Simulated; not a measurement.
# Co3GdB2, a composed functional: a self-consistent calculation at fixed positions

Program: an electronic-structure code (development build), plane waves with its own PAW datasets. The cell matches entry 1511012 of the Crystallography Open Database, at 1.011 times its volume per atom.

## Input

Lengths are in Å, energies in eV and positions fractional. Keys for the starting density, mixing and convergence are left out.

```yaml
crystal:
  lattice:
    - [5.07680389, 0.0, 0.0]
    - [-2.53840195, 4.39663861, 0.0]
    - [0.0, 0.0, 3.02962462]
  atoms:
    - { symbol: Co, position: [0.5, 0.0, 0.5] }
    - { symbol: Co, position: [0.5, 0.5, 0.5] }
    - { symbol: Co, position: [0.0, 0.5, 0.5] }
    - { symbol: Gd, position: [0.0, 0.0, 0.0] }
    - { symbol: B, position: [0.3333, 0.6667, 0.0] }
    - { symbol: B, position: [0.6666, 0.3333, 0.0] }
kpoints:
  mp_grid: { grid: [4, 4, 6], shift: [0.0, 0.0, 0.0] }
magnetization:
  spin_polarized: false
scf:
  occupations: { method: fermi_dirac }
  lower_state_search: standard
hamiltonian:
  pseudopotentials: { kind: paw }
  xc: { exchange: r2scan, correlation: pbe }
basis:
  ecutwfc: 500
```

## Result

- Free energy: -25044.7793 eV per cell, -4174.1299 eV per atom (its zero depends on the PAW datasets)
- Energy extrapolated to zero smearing: -25044.6456 eV per cell
- Valence electrons: 75
- k-points at the start of the run: 52 (the crystal's symmetry wasn't imposed)
- Spin: not polarised

Electrons near each atom are the smooth valence density's integral over a sphere (radii in Å: Co 1.39, Gd 1.40, B 1.15). The spheres may overlap, only waves up to 11 Å⁻¹ are summed, and the values aren't ionic charges.

| Atom | Electrons |
|---|---|
| Co 1 | 17.27 |
| Co 2 | 17.27 |
| Co 3 | 17.27 |
| Gd 4 | 15.92 |
| B 5 | 2.92 |
| B 6 | 2.92 |

Long-wave Fourier components of the smooth valence density, as its integral over the cell times exp(-iG·r), in electrons:

| h k l | d, Å | Re | Im |
|---|---|---|---|
| 1 -1 0 | 4.397 | -3.15 | 0.00 |
| 1 0 0 | 4.397 | -3.15 | 0.00 |
| 0 1 0 | 4.397 | -3.15 | 0.00 |
| 0 0 1 | 3.030 | -24.7 | 0.00 |
| 2 -1 0 | 2.538 | -0.64 | 0.00 |
| 1 -2 0 | 2.538 | -0.64 | 0.00 |
| 1 1 0 | 2.538 | -0.64 | 0.00 |
| 1 -1 1 | 2.495 | 19.1 | 0.00 |
| 1 -1 -1 | 2.495 | 19.1 | 0.00 |
| 1 0 1 | 2.495 | 19.1 | 0.00 |
| 1 0 -1 | 2.495 | 19.1 | 0.00 |
| 0 1 1 | 2.495 | 19.2 | 0.00 |
| 0 1 -1 | 2.495 | 19.1 | 0.00 |
| 2 -2 0 | 2.198 | 37.7 | 0.00 |

This state isn't known to be the ground state.
